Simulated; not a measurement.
# O8Ag4Ni4, PBE +U: a self-consistent calculation at fixed positions

Program: an electronic-structure code (development build), plane waves with its own PAW datasets. The cell is a known structure type with other elements put in, at an estimated volume. It was generated, and needn't be a real material.

## Input

Lengths are in Å, energies in eV and positions fractional. Keys for the starting density, mixing and convergence are left out.

```yaml
crystal:
  lattice:
    - [2.88881171, 0.0, 0.0]
    - [-2.88881171, 5.00357575, 0.0]
    - [0.0, 0.0, 11.79049983]
  atoms:
    - { symbol: O, position: [0.3333, 0.33335, 0.0804] }
    - { symbol: O, position: [0.3333, 0.83335, 0.0804] }
    - { symbol: O, position: [0.6666, 0.16665, 0.5804] }
    - { symbol: O, position: [0.6666, 0.66665, 0.5804] }
    - { symbol: O, position: [0.3333, 0.33335, 0.4196] }
    - { symbol: O, position: [0.3333, 0.83335, 0.4196] }
    - { symbol: O, position: [0.6667, 0.1667, 0.9196] }
    - { symbol: O, position: [0.6667, 0.6667, 0.9196] }
    - { symbol: Ag, position: [0.3333, 0.33335, 0.25] }
    - { symbol: Ag, position: [0.3333, 0.83335, 0.25] }
    - { symbol: Ag, position: [0.6666, 0.16665, 0.75] }
    - { symbol: Ag, position: [0.6666, 0.66665, 0.75] }
    - { symbol: Ni, position: [0.0, 0.0, 0.0], spin: 2.0 }
    - { symbol: Ni, position: [0.0, 0.5, 0.0], spin: 2.0 }
    - { symbol: Ni, position: [0.0, 0.0, 0.5], spin: 2.0 }
    - { symbol: Ni, position: [0.0, 0.5, 0.5], spin: 2.0 }
kpoints:
  mp_grid: { grid: [7, 4, 2], shift: [0.5, 0.0, 0.0] }
magnetization:
  spin_polarized: true
scf:
  occupations: { method: fermi_dirac }
hamiltonian:
  pseudopotentials: { kind: paw }
  xc: pbe
  hubbard:
    projectors: all-electron-ortho-atomic
    sites: [{ species: Ni, l: d, u: 3.7, j: 0.65 }]
basis:
  ecutwfc: 420
```

## Result

- Free energy: -58244.4292 eV per cell, -3640.2768 eV per atom (its zero depends on the PAW datasets)
- Energy extrapolated to zero smearing: -58244.3303 eV per cell
- Valence electrons: 196
- k-points at the start of the run: 30
- Spin: collinear
- Total spin moment of the cell: about 4.0 μB

Electrons near each atom are the smooth valence density's integral over a sphere (radii in Å: O 0.95, Ag 1.40, Ni 1.38). The spheres may overlap, only waves up to 11 Å⁻¹ are summed, and the values aren't ionic charges. The spin moments are the program's own, from other spheres that don't overlap.

| Atom | Electrons | Spin moment, μB |
|---|---|---|
| O 1 | 5.73 | -0.04 |
| O 2 | 5.73 | -0.04 |
| O 3 | 5.73 | -0.04 |
| O 4 | 5.73 | -0.04 |
| O 5 | 5.73 | -0.04 |
| O 6 | 5.73 | -0.04 |
| O 7 | 5.73 | -0.04 |
| O 8 | 5.73 | -0.04 |
| Ag 9 | 18.35 | -0.06 |
| Ag 10 | 18.35 | -0.06 |
| Ag 11 | 18.35 | -0.06 |
| Ag 12 | 18.35 | -0.06 |
| Ni 13 | 18.75 | 1.09 |
| Ni 14 | 18.75 | 1.09 |
| Ni 15 | 18.75 | 1.09 |
| Ni 16 | 18.75 | 1.09 |

Long-wave Fourier components of the smooth valence density, as its integral over the cell times exp(-iG·r), in electrons:

| h k l | d, Å | Re | Im |
|---|---|---|---|
| 0 0 2 | 5.895 | 22.1 | 0.00 |
| 0 0 4 | 2.948 | 88.1 | 0.00 |
| 0 2 0 | 2.502 | 12.0 | 0.00 |
| 1 0 0 | 2.502 | 12.0 | -0.01 |
| 1 -2 0 | 2.502 | 11.9 | -0.01 |
| 0 2 1 | 2.447 | 49.2 | 0.00 |
| 0 2 -1 | 2.447 | -49.2 | 0.00 |
| 1 0 1 | 2.447 | -49.2 | -0.01 |
| 1 0 -1 | 2.447 | 49.2 | 0.02 |
| 1 -2 1 | 2.447 | 49.2 | 0.02 |
| 1 -2 -1 | 2.447 | -49.2 | -0.02 |
| 0 2 2 | 2.303 | 58.7 | 0.00 |
| 0 2 -2 | 2.303 | 58.7 | 0.00 |
| 1 0 2 | 2.303 | 58.7 | 0.01 |

This state isn't known to be the ground state.
